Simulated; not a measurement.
# Au2Li2, r2SCAN: a self-consistent calculation at fixed positions

Program: an electronic-structure code (development build), plane waves with its own PAW datasets. The cell is a known structure type with other elements put in, then strained and with its atoms displaced. It was generated, and needn't be a real material.

## Input

Lengths are in Å, energies in eV and positions fractional. Keys for the starting density, mixing and convergence are left out.

```yaml
crystal:
  lattice:
    - [-0.057316, 3.317432, 3.201829]
    - [3.075729, -0.026414, 3.170927]
    - [2.995644, 3.206445, 0.053671]
  atoms:
    - { symbol: Au, position: [0.694491, 0.802582, 0.772484] }
    - { symbol: Au, position: [0.006146, 0.907848, 0.006408] }
    - { symbol: Li, position: [0.222877, 0.251725, 0.313331] }
    - { symbol: Li, position: [0.515312, 0.486145, 0.489564] }
kpoints:
  mp_grid: { grid: [5, 5, 5], shift: [0.5, 0.0, 0.0] }
magnetization:
  spin_polarized: false
scf:
  occupations: { method: fermi_dirac }
  lower_state_search: "off"
hamiltonian:
  pseudopotentials: { kind: paw }
  xc: r2scan
basis:
  ecutwfc: 500
```

## Result

- Free energy: -26738.5954 eV per cell, -6684.6488 eV per atom (its zero depends on the PAW datasets)
- Energy extrapolated to zero smearing: -26738.5785 eV per cell
- Valence electrons: 44
- k-points at the start of the run: 63
- Spin: not polarised

Electrons near each atom are the smooth valence density's integral over a sphere (radii in Å: Au 1.40, Li 1.40). The spheres may overlap, only waves up to 11 Å⁻¹ are summed, and the values aren't ionic charges.

| Atom | Electrons |
|---|---|
| Au 1 | 18.05 |
| Au 2 | 18.05 |
| Li 3 | 2.86 |
| Li 4 | 2.84 |

Long-wave Fourier components of the smooth valence density, as the integral over the cell of the density times exp(-iG·r), in electrons:

| h k l | d, Å | Re | Im |
|---|---|---|---|
| 1 0 0 | 3.726 | 7.33 | 10.6 |
| 0 1 0 | 3.682 | 13.8 | 18.2 |
| 1 1 1 | 3.639 | 8.66 | -5.05 |
| 0 0 1 | 3.559 | 12.5 | 10.7 |
| 1 0 1 | 3.272 | 0.29 | -3.23 |
| 1 1 0 | 3.159 | -1.72 | 5.75 |
| 0 1 1 | 3.062 | -0.26 | 12.6 |
| 2 1 1 | 2.303 | 19.6 | 5.67 |
| 1 -1 0 | 2.286 | 16.8 | 0.42 |
| 0 1 -1 | 2.243 | 18.0 | 3.90 |
| 1 2 1 | 2.208 | 14.3 | 3.47 |
| 1 0 -1 | 2.190 | 18.1 | 4.42 |
| 1 1 2 | 2.189 | 17.9 | 0.75 |
| 2 0 1 | 1.992 | 9.26 | -5.09 |

This state isn't known to be the ground state.
